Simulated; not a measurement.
# Au8In4Rb2, PBE: a self-consistent calculation at fixed positions

Program: an electronic-structure code (development build), plane waves with its own PAW datasets. The cell is strained, with displaced atoms. It was generated, and needn't be a real material.

## Input

Lengths are in Å, energies in eV and positions fractional. Keys for the starting density, mixing and convergence are left out.

```yaml
crystal:
  lattice:
    - [-4.608897, 4.460916, 3.852283]
    - [4.792263, -4.43734, 4.022913]
    - [4.334829, 4.163272, -3.827107]
  atoms:
    - { symbol: Au, position: [0.974266, 0.472799, 0.785372] }
    - { symbol: Au, position: [0.49933, 0.685611, 0.500216] }
    - { symbol: Au, position: [0.65993, 0.174834, 0.195918] }
    - { symbol: Au, position: [0.175266, 0.97894, 0.480609] }
    - { symbol: Au, position: [0.506056, 0.307213, 0.493112] }
    - { symbol: Au, position: [0.023764, 0.513198, 0.218234] }
    - { symbol: Au, position: [0.829614, 0.012907, 0.504678] }
    - { symbol: Au, position: [0.323278, 0.810786, 0.812646] }
    - { symbol: In, position: [0.625802, 0.140234, 0.776847] }
    - { symbol: In, position: [0.148033, 0.356978, 0.498791] }
    - { symbol: In, position: [0.383412, 0.877791, 0.236036] }
    - { symbol: In, position: [0.877303, 0.644526, 0.509799] }
    - { symbol: Rb, position: [0.236792, 0.254237, 0.006998] }
    - { symbol: Rb, position: [0.743812, 0.762408, 0.99356] }
kpoints:
  mp_grid: { grid: [3, 3, 3], shift: [0.5, 0.5, 0.0] }
magnetization:
  spin_polarized: false
scf:
  occupations: { method: fermi_dirac }
  lower_state_search: "off"
hamiltonian:
  pseudopotentials: { kind: paw }
  xc: pbe
basis:
  ecutwfc: 420
```

## Result

- Free energy: -134122.3502 eV per cell, -9580.1679 eV per atom (its zero depends on the PAW datasets)
- Energy extrapolated to zero smearing: -134122.2907 eV per cell
- Valence electrons: 222
- k-points at the start of the run: 14
- Spin: not polarised

Electrons near each atom are the smooth valence density's integral over a sphere (radii in Å: Au 1.40, In 1.40, Rb 1.40). The spheres may overlap, only waves up to 11 Å⁻¹ are summed, and the values aren't ionic charges.

| Atom | Electrons |
|---|---|
| Au 1 | 17.98 |
| Au 2 | 17.98 |
| Au 3 | 18.06 |
| Au 4 | 18.02 |
| Au 5 | 18.02 |
| Au 6 | 17.94 |
| Au 7 | 18.00 |
| Au 8 | 18.01 |
| In 9 | 11.61 |
| In 10 | 11.62 |
| In 11 | 11.71 |
| In 12 | 11.62 |
| Rb 13 | 7.51 |
| Rb 14 | 7.51 |

Long-wave Fourier components of the smooth valence density, as its integral over the cell times exp(-iG·r), in electrons:

| h k l | d, Å | Re | Im |
|---|---|---|---|
| 1 -1 0 | 6.460 | -47.2 | 0.78 |
| 0 1 0 | 6.091 | 3.14 | -1.07 |
| 0 0 1 | 6.072 | -53.0 | -2.19 |
| 1 0 0 | 5.832 | -2.31 | -1.01 |
| 1 0 -1 | 5.826 | -0.86 | -1.91 |
| 0 1 -1 | 5.786 | 2.99 | 2.96 |
| 1 -1 -1 | 4.553 | -30.9 | 2.66 |
| 1 -1 1 | 4.306 | -35.1 | 2.25 |
| 1 1 -1 | 3.935 | -29.1 | -4.07 |
| 1 -2 0 | 3.716 | 19.1 | -3.43 |
| 2 -1 -1 | 3.604 | 19.2 | 1.57 |
| 1 -2 1 | 3.576 | -19.5 | 1.13 |
| 0 1 1 | 3.574 | -13.8 | -3.59 |
| 2 -1 0 | 3.541 | -9.41 | 0.96 |

This state isn't known to be the ground state.
